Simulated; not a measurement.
# Ge2Au2Y2, PBE: a self-consistent calculation at fixed positions

Program: an electronic-structure code (development build), plane waves with its own PAW datasets. The cell matches entry 1510171 of the Crystallography Open Database, at 1.044 times its volume per atom.

## Input

Lengths are in Å, energies in eV and positions fractional. Keys for the starting density, mixing and convergence are left out.

```yaml
crystal:
  lattice:
    - [2.236723, 3.874115, 0.0]
    - [-2.236723, 3.874115, 0.0]
    - [0.0, 0.0, 7.413747]
  atoms:
    - { symbol: Ge, position: [0.3333, 0.3334, 0.825] }
    - { symbol: Ge, position: [0.6666, 0.6667, 0.325] }
    - { symbol: Au, position: [0.3333, 0.3334, 0.25] }
    - { symbol: Au, position: [0.6666, 0.6667, 0.75] }
    - { symbol: "Y", position: [0.0, 0.0, 0.0341] }
    - { symbol: "Y", position: [0.0, 0.0, 0.5341] }
kpoints:
  mp_grid: { grid: [5, 5, 3], shift: [0.0, 0.0, 0.5] }
magnetization:
  spin_polarized: false
scf:
  occupations: { method: fermi_dirac }
  lower_state_search: "off"
hamiltonian:
  pseudopotentials: { kind: paw }
  xc: pbe
basis:
  ecutwfc: 420
```

## Result

- Free energy: -42591.1066 eV per cell, -7098.5178 eV per atom (its zero depends on the PAW datasets)
- Energy extrapolated to zero smearing: -42591.0876 eV per cell
- Valence electrons: 88
- k-points at the start of the run: 24
- Spin: not polarised

Electrons near each atom are the smooth valence density's integral over a sphere (radii in Å: Ge 1.40, Au 1.40, Y 1.40). The spheres may overlap, only waves up to 11 Å⁻¹ are summed, and the values aren't ionic charges.

| Atom | Electrons |
|---|---|
| Ge 1 | 13.02 |
| Ge 2 | 13.02 |
| Au 3 | 17.99 |
| Au 4 | 17.99 |
| Y 5 | 8.84 |
| Y 6 | 8.84 |

Long-wave Fourier components of the smooth valence density, as its integral over the cell times exp(-iG·r), in electrons:

| h k l | d, Å | Re | Im |
|---|---|---|---|
| 0 1 0 | 3.874 | -11.7 | 0.01 |
| 1 0 0 | 3.874 | -11.7 | -0.01 |
| 1 1 0 | 3.874 | -11.7 | 0.00 |
| 0 0 2 | 3.707 | -28.3 | 12.1 |
| 0 1 1 | 3.434 | -6.53 | -8.23 |
| 0 1 -1 | 3.434 | 6.53 | -8.24 |
| 1 0 1 | 3.434 | -6.53 | -8.24 |
| 1 0 -1 | 3.434 | 6.53 | -8.23 |
| 1 1 1 | 3.434 | 6.53 | 8.24 |
| 1 1 -1 | 3.434 | -6.53 | 8.24 |
| 0 1 2 | 2.678 | 23.9 | -11.1 |
| 0 1 -2 | 2.678 | 23.9 | 11.1 |
| 1 0 2 | 2.678 | 23.9 | -11.1 |
| 1 0 -2 | 2.678 | 23.9 | 11.1 |

This state isn't known to be the ground state.
